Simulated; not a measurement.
# ZrB12, r2SCAN: a self-consistent calculation at fixed positions

Program: an electronic-structure code (development build), plane waves with its own PAW datasets. The cell is a slab in vacuum. It was generated, and needn't be a real material.

## Input

Lengths are in Å, energies in eV and positions fractional. Keys for the starting density, mixing and convergence are left out.

```yaml
crystal:
  lattice:
    - [5.206199, 0.0, 0.0]
    - [2.705037, 4.445798, 0.0]
    - [0.0, 0.0, 20.05971185]
  atoms:
    - { symbol: Zr, position: [0.252217, 0.23881, 0.52058951] }
    - { symbol: B, position: [0.697872, 0.683872, 0.49359655] }
    - { symbol: B, position: [0.632966, 0.355706, 0.50077741] }
    - { symbol: B, position: [0.904282, 0.21129, 0.4237349] }
    - { symbol: B, position: [0.973084, 0.511089, 0.42895259] }
    - { symbol: B, position: [0.809153, 0.767789, 0.56161136] }
    - { symbol: B, position: [0.225754, 0.559193, 0.42405927] }
    - { symbol: B, position: [0.231559, 0.900645, 0.43140425] }
    - { symbol: B, position: [0.735651, 0.125289, 0.55858184] }
    - { symbol: B, position: [0.09969, 0.786306, 0.5762651] }
    - { symbol: B, position: [0.51785, 0.907378, 0.43032789] }
    - { symbol: B, position: [0.554905, 0.21625, 0.42626438] }
    - { symbol: B, position: [0.295405, 0.69681, 0.49649432] }
kpoints:
  mp_grid: { grid: [4, 4, 1], shift: [0.5, 0.5, 0.0] }
magnetization:
  spin_polarized: false
scf:
  occupations: { method: fermi_dirac }
  lower_state_search: "off"
hamiltonian:
  pseudopotentials: { kind: paw }
  xc: r2scan
efield:
  axis: 3
  dipole_correction: true
basis:
  ecutwfc: 500
```

## Result

- Free energy: -6064.7428 eV per cell, -466.5187 eV per atom (its zero depends on the PAW datasets)
- Energy extrapolated to zero smearing: -6064.7014 eV per cell
- Valence electrons: 48
- k-points at the start of the run: 8
- Spin: not polarised

Electrons near each atom are the smooth valence density's integral over a sphere (radii in Å: Zr 1.40, B 1.15). The spheres may overlap, only waves up to 11 Å⁻¹ are summed, and the values aren't ionic charges.

| Atom | Electrons |
|---|---|
| Zr 1 | 10.22 |
| B 2 | 3.42 |
| B 3 | 3.54 |
| B 4 | 3.10 |
| B 5 | 3.41 |
| B 6 | 3.32 |
| B 7 | 3.57 |
| B 8 | 3.79 |
| B 9 | 3.20 |
| B 10 | 2.96 |
| B 11 | 3.49 |
| B 12 | 3.25 |
| B 13 | 3.44 |

Long-wave Fourier components of the smooth valence density, as its integral over the cell times exp(-iG·r), in electrons:

| h k l | d, Å | Re | Im |
|---|---|---|---|
| 0 0 1 | 20.060 | -44.4 | -2.94 |
| 0 0 2 | 10.030 | 34.9 | 4.69 |
| 0 0 3 | 6.687 | -22.5 | -4.58 |
| 0 0 4 | 5.015 | 10.7 | 2.71 |
| 1 1 0 | 4.537 | -4.92 | 2.45 |
| 1 0 0 | 4.448 | -0.20 | -5.74 |
| 0 1 0 | 4.446 | 0.28 | -4.11 |
| 1 1 1 | 4.426 | 3.39 | -2.48 |
| 1 1 -1 | 4.426 | 6.42 | -1.61 |
| 1 0 1 | 4.342 | -0.12 | 6.41 |
| 1 0 -1 | 4.342 | 1.10 | 4.70 |
| 0 1 1 | 4.340 | -0.58 | 4.98 |
| 0 1 -1 | 4.340 | 0.35 | 3.34 |
| 1 1 2 | 4.134 | -2.19 | 1.92 |

This state isn't known to be the ground state.
